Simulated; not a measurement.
# Li2Bi4O8, r2SCAN: a self-consistent calculation at fixed positions

Program: an electronic-structure code (development build), plane waves with its own PAW datasets. The cell is a known structure type with other elements put in, then strained and with its atoms displaced. It was generated, and needn't be a real material.

## Input

Lengths are in Å, energies in eV and positions fractional. Keys for the starting density, mixing and convergence are left out.

```yaml
crystal:
  lattice:
    - [0.008856, -0.004442, 5.830756]
    - [4.272511, -4.273347, 2.925082]
    - [4.252924, 4.262616, -2.912157]
  atoms:
    - { symbol: Li, position: [0.166423, 0.011146, 0.991297] }
    - { symbol: Li, position: [0.720567, 0.003447, 0.038432] }
    - { symbol: Bi, position: [0.343686, 0.82746, 0.503472] }
    - { symbol: Bi, position: [0.192165, 0.491427, 0.838298] }
    - { symbol: Bi, position: [0.684746, 0.110112, 0.480066] }
    - { symbol: Bi, position: [0.841483, 0.461546, 0.150753] }
    - { symbol: O, position: [0.860688, 0.909567, 0.275104] }
    - { symbol: O, position: [0.704714, 0.75326, 0.887932] }
    - { symbol: O, position: [0.433873, 0.088878, 0.680793] }
    - { symbol: O, position: [0.588249, 0.288927, 0.106726] }
    - { symbol: O, position: [0.259293, 0.141781, 0.321931] }
    - { symbol: O, position: [0.354651, 0.706407, 0.095895] }
    - { symbol: O, position: [0.050609, 0.903333, 0.684585] }
    - { symbol: O, position: [0.013065, 0.262946, 0.900002] }
kpoints:
  mp_grid: { grid: [4, 3, 3], shift: [0.0, 0.5, 0.0] }
magnetization:
  spin_polarized: false
scf:
  occupations: { method: fermi_dirac, width: 0.0332 }
  lower_state_search: "off"
hamiltonian:
  pseudopotentials: { kind: paw }
  xc: r2scan
basis:
  ecutwfc: 500
```

## Result

- Free energy: -54594.4411 eV per cell, -3899.6029 eV per atom (its zero depends on the PAW datasets)
- Energy extrapolated to zero smearing: -54594.4224 eV per cell
- Valence electrons: 114
- k-points at the start of the run: 19
- Spin: not polarised

Electrons near each atom are the smooth valence density's integral over a sphere (radii in Å: Li 1.40, Bi 1.40, O 0.95). The spheres may overlap, only waves up to 11 Å⁻¹ are summed, and the values aren't ionic charges.

| Atom | Electrons |
|---|---|
| Li 1 | 4.47 |
| Li 2 | 5.53 |
| Bi 3 | 12.70 |
| Bi 4 | 12.61 |
| Bi 5 | 13.05 |
| Bi 6 | 12.67 |
| O 7 | 5.76 |
| O 8 | 5.51 |
| O 9 | 5.58 |
| O 10 | 5.69 |
| O 11 | 5.62 |
| O 12 | 5.60 |
| O 13 | 5.72 |
| O 14 | 5.63 |

Long-wave Fourier components of the smooth valence density, as its integral over the cell times exp(-iG·r), in electrons:

| h k l | d, Å | Re | Im |
|---|---|---|---|
| 0 1 0 | 6.038 | 10.7 | -1.85 |
| 0 0 1 | 6.023 | 4.33 | -1.39 |
| 1 1 0 | 4.820 | -0.08 | 0.34 |
| 1 1 -1 | 4.817 | 1.43 | 0.95 |
| 1 0 0 | 4.811 | -0.48 | -1.60 |
| 1 0 -1 | 4.806 | -4.21 | 1.77 |
| 0 1 -1 | 4.266 | -23.6 | -3.35 |
| 0 1 1 | 4.263 | -32.1 | -3.03 |
| 1 2 0 | 3.199 | 12.7 | 15.3 |
| 1 2 -1 | 3.199 | -26.2 | -13.4 |
| 1 1 1 | 3.192 | -11.5 | -11.1 |
| 1 -1 0 | 3.191 | -15.2 | 3.08 |
| 1 0 1 | 3.190 | 22.8 | 7.27 |
| 1 1 -2 | 3.190 | 18.3 | 8.82 |

This state isn't known to be the ground state.
